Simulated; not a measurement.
# Zr4Cu2S8, a composed functional: a self-consistent calculation at fixed positions

Program: an electronic-structure code (development build), plane waves with its own PAW datasets. The cell is strained, with displaced atoms. It was generated, and needn't be a real material.

## Input

Lengths are in Å, energies in eV and positions fractional. Keys for the starting density, mixing and convergence are left out.

```yaml
crystal:
  lattice:
    - [-0.016418, 5.040736, 5.197394]
    - [5.33113, 0.031364, 5.149612]
    - [5.405128, 5.066952, -0.042633]
  atoms:
    - { symbol: Zr, position: [0.602847, 0.612027, 0.659234] }
    - { symbol: Zr, position: [0.12937, 0.65285, 0.598904] }
    - { symbol: Zr, position: [0.661611, 0.630263, 0.105036] }
    - { symbol: Zr, position: [0.633039, 0.103725, 0.631938] }
    - { symbol: Cu, position: [0.986896, 0.00795, 0.000527] }
    - { symbol: Cu, position: [0.294339, 0.159942, 0.363181] }
    - { symbol: S, position: [0.31804, 0.415803, 0.375823] }
    - { symbol: S, position: [0.38338, 0.858492, 0.880095] }
    - { symbol: S, position: [0.399553, 0.374126, 0.877194] }
    - { symbol: S, position: [0.870638, 0.367071, 0.849326] }
    - { symbol: S, position: [0.860137, 0.384153, 0.414039] }
    - { symbol: S, position: [0.875657, 0.844639, 0.875347] }
    - { symbol: S, position: [0.361898, 0.858207, 0.397839] }
    - { symbol: S, position: [0.876731, 0.903407, 0.372484] }
kpoints:
  mp_grid: { grid: [3, 3, 3], shift: [0.0, 0.0, 0.5] }
magnetization:
  spin_polarized: false
scf:
  occupations: { method: fermi_dirac }
  lower_state_search: "off"
hamiltonian:
  pseudopotentials: { kind: paw }
  xc: { exchange: slater, correlation: lyp }
basis:
  ecutwfc: 420
```

## Result

- Free energy: -36020.8838 eV per cell, -2572.9203 eV per atom (its zero depends on the PAW datasets)
- Energy extrapolated to zero smearing: -36020.7893 eV per cell
- Valence electrons: 134
- k-points at the start of the run: 14
- Spin: not polarised

Electrons near each atom are the smooth valence density's integral over a sphere (radii in Å: Zr 1.40, Cu 1.40, S 1.32). The spheres may overlap, only waves up to 11 Å⁻¹ are summed, and the values aren't ionic charges.

| Atom | Electrons |
|---|---|
| Zr 1 | 10.37 |
| Zr 2 | 10.29 |
| Zr 3 | 10.14 |
| Zr 4 | 10.06 |
| Cu 5 | 18.76 |
| Cu 6 | 19.13 |
| S 7 | 5.51 |
| S 8 | 5.45 |
| S 9 | 5.38 |
| S 10 | 5.53 |
| S 11 | 5.35 |
| S 12 | 5.66 |
| S 13 | 5.91 |
| S 14 | 5.47 |

Long-wave Fourier components of the smooth valence density, as its integral over the cell times exp(-iG·r), in electrons:

| h k l | d, Å | Re | Im |
|---|---|---|---|
| 0 0 1 | 6.055 | -7.53 | 3.46 |
| 1 0 0 | 6.014 | 0.69 | -1.43 |
| 1 1 1 | 5.992 | 11.4 | 4.99 |
| 0 1 0 | 5.944 | 13.4 | 1.19 |
| 0 1 1 | 5.375 | -1.49 | 1.19 |
| 1 1 0 | 5.194 | 3.26 | -4.12 |
| 1 0 1 | 5.038 | 1.86 | 15.2 |
| 1 0 -1 | 3.768 | 30.1 | 15.7 |
| 1 2 1 | 3.704 | 31.2 | -7.41 |
| 1 1 2 | 3.696 | 22.0 | -11.7 |
| 1 -1 0 | 3.656 | 25.3 | -8.86 |
| 2 1 1 | 3.618 | 27.0 | -13.6 |
| 0 1 -1 | 3.614 | 19.6 | 14.9 |
| 0 1 2 | 3.236 | 33.8 | 17.3 |

This state isn't known to be the ground state.
